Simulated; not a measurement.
# Ge2BLi4, a composed functional: a self-consistent calculation at fixed positions

Program: an electronic-structure code (development build), plane waves with its own PAW datasets. The cell is strained, with displaced atoms. It was generated, and needn't be a real material.

## Input

Lengths are in Å, energies in eV and positions fractional. Keys for the starting density, mixing and convergence are left out.

```yaml
crystal:
  lattice:
    - [4.272127, -0.008748, -0.02901]
    - [-2.143639, 3.899789, -0.026461]
    - [-2.178307, 1.238083, 5.805321]
  atoms:
    - { symbol: Ge, position: [0.398912, 0.583015, 0.220336] }
    - { symbol: Ge, position: [0.228859, 0.69735, 0.796805] }
    - { symbol: B, position: [0.100912, 0.883394, 0.378086] }
    - { symbol: Li, position: [0.801996, 0.144074, 0.495779] }
    - { symbol: Li, position: [0.670455, 0.299262, 0.107038] }
    - { symbol: Li, position: [0.003931, 0.022602, 0.984365] }
    - { symbol: Li, position: [0.523088, 0.454414, 0.595625] }
kpoints:
  mp_grid: { grid: [5, 5, 3], shift: [0.5, 0.5, 0.5] }
magnetization:
  spin_polarized: false
scf:
  occupations: { method: fermi_dirac }
  lower_state_search: "off"
hamiltonian:
  pseudopotentials: { kind: paw }
  xc: { exchange: r2scan, correlation: pbe }
basis:
  ecutwfc: 500
```

## Result

- Free energy: -9580.5298 eV per cell, -1368.6471 eV per atom (its zero depends on the PAW datasets)
- Energy extrapolated to zero smearing: -9580.4895 eV per cell
- Valence electrons: 43
- k-points at the start of the run: 38
- Spin: not polarised

Electrons near each atom are the smooth valence density's integral over a sphere (radii in Å: Ge 1.40, B 1.15, Li 1.40). The spheres may overlap, only waves up to 11 Å⁻¹ are summed, and the values aren't ionic charges.

| Atom | Electrons |
|---|---|
| Ge 1 | 13.02 |
| Ge 2 | 12.99 |
| B 3 | 2.30 |
| Li 4 | 2.72 |
| Li 5 | 2.83 |
| Li 6 | 2.84 |
| Li 7 | 3.01 |

Long-wave Fourier components of the smooth valence density, as its integral over the cell times exp(-iG·r), in electrons:

| h k l | d, Å | Re | Im |
|---|---|---|---|
| 0 0 1 | 5.803 | 4.07 | -1.87 |
| 0 1 0 | 3.818 | -11.0 | 12.5 |
| 1 -1 -1 | 3.669 | -8.03 | 14.2 |
| 1 0 0 | 3.639 | -6.08 | -14.1 |
| 0 1 1 | 3.527 | -6.23 | 7.58 |
| 1 0 -1 | 3.464 | -3.93 | -12.6 |
| 1 -1 0 | 3.444 | -4.30 | 9.61 |
| 0 1 -1 | 2.934 | 2.76 | -0.85 |
| 0 0 2 | 2.901 | -12.2 | 0.21 |
| 1 -1 -2 | 2.844 | 4.06 | -2.17 |
| 1 0 1 | 2.805 | 4.08 | 3.69 |
| 1 0 -2 | 2.577 | 1.94 | 7.38 |
| 0 1 2 | 2.568 | 5.96 | -8.72 |
| 1 -1 1 | 2.550 | 3.68 | -8.97 |

This state isn't known to be the ground state.
